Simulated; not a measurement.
# Ni2O2Cl2, r2SCAN: a self-consistent calculation at fixed positions

Program: an electronic-structure code (development build), plane waves with its own PAW datasets. The cell is a known structure type with other elements put in, at an estimated volume. It was generated, and needn't be a real material.

## Input

Lengths are in Å, energies in eV and positions fractional. Keys for the starting density, mixing and convergence are left out.

```yaml
crystal:
  lattice:
    - [3.560469, 0.0, 0.0]
    - [0.0, 3.550633, 0.0]
    - [0.0, 0.0, 7.543866]
  atoms:
    - { symbol: Ni, position: [0.0, 0.5, 0.07], spin: 2.0 }
    - { symbol: Ni, position: [0.5, 0.0, 0.93], spin: 2.0 }
    - { symbol: O, position: [0.0, 0.0, 0.94] }
    - { symbol: O, position: [0.5, 0.5, 0.06] }
    - { symbol: Cl, position: [0.0, 0.0, 0.3] }
    - { symbol: Cl, position: [0.5, 0.5, 0.7] }
kpoints:
  mp_grid: { grid: [5, 5, 3], shift: [0.5, 0.0, 0.5] }
magnetization:
  spin_polarized: true
scf:
  occupations: { method: fermi_dirac }
hamiltonian:
  pseudopotentials: { kind: paw }
  xc: r2scan
basis:
  ecutwfc: 500
```

## Result

- Free energy: -14993.3009 eV per cell, -2498.8835 eV per atom (its zero depends on the PAW datasets)
- Energy extrapolated to zero smearing: -14993.2506 eV per cell
- Valence electrons: 62
- k-points at the start of the run: 18
- Spin: collinear
- Total spin moment of the cell: about 3.5 μB

Electrons near each atom are the smooth valence density's integral over a sphere (radii in Å: Ni 1.38, O 0.95, Cl 1.28). The spheres may overlap, only waves up to 11 Å⁻¹ are summed, and the values aren't ionic charges. The spin moments are the program's own, from other spheres that don't overlap.

| Atom | Electrons | Spin moment, μB |
|---|---|---|
| Ni 1 | 18.39 | 1.19 |
| Ni 2 | 18.39 | 1.19 |
| O 3 | 5.79 | 0.24 |
| O 4 | 5.79 | 0.24 |
| Cl 5 | 6.13 | 0.23 |
| Cl 6 | 6.13 | 0.23 |

Long-wave Fourier components of the smooth valence density, as its integral over the cell times exp(-iG·r), in electrons:

| h k l | d, Å | Re | Im |
|---|---|---|---|
| 0 0 1 | 7.544 | 37.3 | 0.00 |
| 0 0 2 | 3.772 | 18.5 | 0.00 |
| 1 0 1 | 3.220 | 0.00 | -15.5 |
| 1 0 -1 | 3.220 | 0.00 | 15.5 |
| 0 1 1 | 3.213 | 0.00 | 7.86 |
| 0 1 -1 | 3.213 | 0.00 | -7.86 |
| 1 0 2 | 2.589 | 0.00 | -10.7 |
| 1 0 -2 | 2.589 | 0.00 | 10.7 |
| 0 1 2 | 2.585 | 0.00 | 27.8 |
| 0 1 -2 | 2.585 | 0.00 | -27.8 |
| 0 0 3 | 2.515 | 13.5 | 0.00 |
| 1 1 0 | 2.514 | -11.6 | 0.00 |
| 1 -1 0 | 2.514 | -11.6 | 0.00 |
| 1 1 1 | 2.385 | -15.9 | 0.00 |

This state isn't known to be the ground state.
